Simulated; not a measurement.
# K4O6Te2, r2SCAN: a self-consistent calculation at fixed positions

Program: an electronic-structure code (development build), plane waves with its own PAW datasets. The cell is a slab in vacuum. It was generated, and needn't be a real material.

## Input

Lengths are in Å, energies in eV and positions fractional. Keys for the starting density, mixing and convergence are left out.

```yaml
crystal:
  lattice:
    - [6.248372, 0.0, 0.0]
    - [3.080451, -5.284951, 0.0]
    - [0.0, 0.0, 16.548216]
  atoms:
    - { symbol: K, position: [0.973994, 0.999735, 0.233933] }
    - { symbol: O, position: [0.096028, 0.24266, 0.351785] }
    - { symbol: O, position: [0.249469, 0.574881, 0.350626] }
    - { symbol: O, position: [0.577979, 0.09445, 0.347918] }
    - { symbol: O, position: [0.869465, 0.715879, 0.12097] }
    - { symbol: O, position: [0.728835, 0.371819, 0.125726] }
    - { symbol: O, position: [0.374127, 0.916277, 0.117121] }
    - { symbol: K, position: [0.280848, 0.345519, 0.07729] }
    - { symbol: K, position: [0.614761, 0.626321, 0.400918] }
    - { symbol: Te, position: [0.319066, 0.299745, 0.309435] }
    - { symbol: Te, position: [0.652283, 0.656419, 0.18496] }
    - { symbol: K, position: [0.027762, 0.984627, 0.035067] }
kpoints:
  mp_grid: { grid: [4, 4, 1], shift: [0.5, 0.5, 0.0] }
magnetization:
  spin_polarized: false
scf:
  occupations: { method: cold, width: 0.0947 }
  lower_state_search: "off"
hamiltonian:
  pseudopotentials: { kind: paw }
  xc: r2scan
basis:
  ecutwfc: 500
```

## Result

- Free energy: -23568.7627 eV per cell, -1964.0636 eV per atom (its zero depends on the PAW datasets)
- Energy extrapolated to zero smearing: -23568.7627 eV per cell
- Valence electrons: 104
- k-points at the start of the run: 8
- Spin: not polarised

Electrons near each atom are the smooth valence density's integral over a sphere (radii in Å: K 1.40, O 0.95, Te 1.40). The spheres may overlap, only waves up to 11 Å⁻¹ are summed, and the values aren't ionic charges.

| Atom | Electrons |
|---|---|
| K 1 | 7.85 |
| O 2 | 5.83 |
| O 3 | 5.95 |
| O 4 | 6.04 |
| O 5 | 5.71 |
| O 6 | 5.74 |
| O 7 | 5.65 |
| K 8 | 7.87 |
| K 9 | 7.82 |
| Te 10 | 16.73 |
| Te 11 | 14.62 |
| K 12 | 7.88 |

Long-wave Fourier components of the smooth valence density, as its integral over the cell times exp(-iG·r), in electrons:

| h k l | d, Å | Re | Im |
|---|---|---|---|
| 0 0 1 | 16.548 | 12.7 | -75.9 |
| 0 0 2 | 8.274 | -18.8 | -5.73 |
| 0 0 3 | 5.516 | 11.1 | -20.2 |
| 1 0 0 | 5.398 | -6.57 | -4.14 |
| 1 1 0 | 5.359 | -9.43 | -5.25 |
| 0 1 0 | 5.285 | -6.02 | -3.67 |
| 1 0 1 | 5.132 | 6.97 | 12.9 |
| 1 0 -1 | 5.132 | 10.6 | -2.56 |
| 1 1 1 | 5.099 | 1.59 | 4.49 |
| 1 1 -1 | 5.099 | 7.95 | -15.6 |
| 0 1 1 | 5.034 | 3.16 | 13.5 |
| 0 1 -1 | 5.034 | 10.2 | 0.54 |
| 1 0 2 | 4.521 | 21.6 | -6.97 |
| 1 0 -2 | 4.521 | -10.2 | 4.02 |

This state isn't known to be the ground state.
